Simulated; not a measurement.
# F2S6Na6P2, r2SCAN: a self-consistent calculation at fixed positions

Program: an electronic-structure code (development build), plane waves with its own PAW datasets. The cell is a known structure type with other elements put in, at an estimated volume. It was generated, and needn't be a real material.

## Input

Lengths are in Å, energies in eV and positions fractional. Keys for the starting density, mixing and convergence are left out.

```yaml
crystal:
  lattice:
    - [4.740519, 5.755265, 0.0]
    - [4.740519, -5.755265, 0.0]
    - [0.0, 0.0, -5.913922]
  atoms:
    - { symbol: F, position: [0.803, 0.197, 0.3886] }
    - { symbol: F, position: [0.197, 0.803, 0.8886] }
    - { symbol: S, position: [0.6191, 0.3809, 0.7279] }
    - { symbol: S, position: [0.3809, 0.6191, 0.2279] }
    - { symbol: Na, position: [0.315, 0.0834, 0.7505] }
    - { symbol: Na, position: [0.685, 0.9166, 0.2505] }
    - { symbol: Na, position: [0.9166, 0.685, 0.7505] }
    - { symbol: Na, position: [0.0834, 0.315, 0.2505] }
    - { symbol: S, position: [0.6894, 0.9548, 0.7747] }
    - { symbol: S, position: [0.3106, 0.0452, 0.2747] }
    - { symbol: S, position: [0.0452, 0.3106, 0.7747] }
    - { symbol: S, position: [0.9548, 0.6894, 0.2747] }
    - { symbol: P, position: [0.794, 0.206, 0.645] }
    - { symbol: P, position: [0.206, 0.794, 0.145] }
    - { symbol: Na, position: [0.3684, 0.6316, 0.7062] }
    - { symbol: Na, position: [0.6316, 0.3684, 0.2062] }
kpoints:
  mp_grid: { grid: [3, 3, 3], shift: [0.5, 0.5, 0.5] }
magnetization:
  spin_polarized: false
scf:
  occupations: { method: gaussian, width: 0.0311 }
  lower_state_search: "off"
hamiltonian:
  pseudopotentials: { kind: paw }
  xc: r2scan
basis:
  ecutwfc: 500
```

## Result

- Free energy: -17514.8412 eV per cell, -1094.6776 eV per atom (its zero depends on the PAW datasets)
- Energy extrapolated to zero smearing: -17514.8377 eV per cell
- Valence electrons: 114
- k-points at the start of the run: 8
- Spin: not polarised

Electrons near each atom are the smooth valence density's integral over a sphere (radii in Å: F 0.96, S 1.32, Na 1.40, P 1.39). The spheres may overlap, only waves up to 11 Å⁻¹ are summed, and the values aren't ionic charges.

| Atom | Electrons |
|---|---|
| F 1 | 6.94 |
| F 2 | 6.94 |
| S 3 | 5.50 |
| S 4 | 5.50 |
| Na 5 | 8.28 |
| Na 6 | 8.28 |
| Na 7 | 8.28 |
| Na 8 | 8.28 |
| S 9 | 5.51 |
| S 10 | 5.51 |
| S 11 | 5.51 |
| S 12 | 5.51 |
| P 13 | 6.93 |
| P 14 | 6.93 |
| Na 15 | 8.28 |
| Na 16 | 8.28 |

Long-wave Fourier components of the smooth valence density, as its integral over the cell times exp(-iG·r), in electrons:

| h k l | d, Å | Re | Im |
|---|---|---|---|
| 0 1 0 | 7.318 | 1.46 | 0.00 |
| 1 0 0 | 7.318 | 1.46 | 0.00 |
| 1 -1 0 | 5.755 | -15.0 | 0.00 |
| 1 1 0 | 4.740 | 7.19 | 0.00 |
| 0 1 1 | 4.600 | -8.51 | 9.37 |
| 0 1 -1 | 4.600 | 8.51 | 9.37 |
| 1 0 1 | 4.600 | 8.51 | -9.37 |
| 1 0 -1 | 4.600 | -8.51 | -9.37 |
| 1 -1 1 | 4.125 | 9.96 | -7.94 |
| 1 -1 -1 | 4.125 | -9.96 | -7.94 |
| 0 2 0 | 3.659 | -15.5 | 0.00 |
| 2 0 0 | 3.659 | -15.5 | 0.00 |
| 1 -2 0 | 3.557 | -7.26 | 0.00 |
| 2 -1 0 | 3.557 | -7.26 | 0.00 |

This state isn't known to be the ground state.
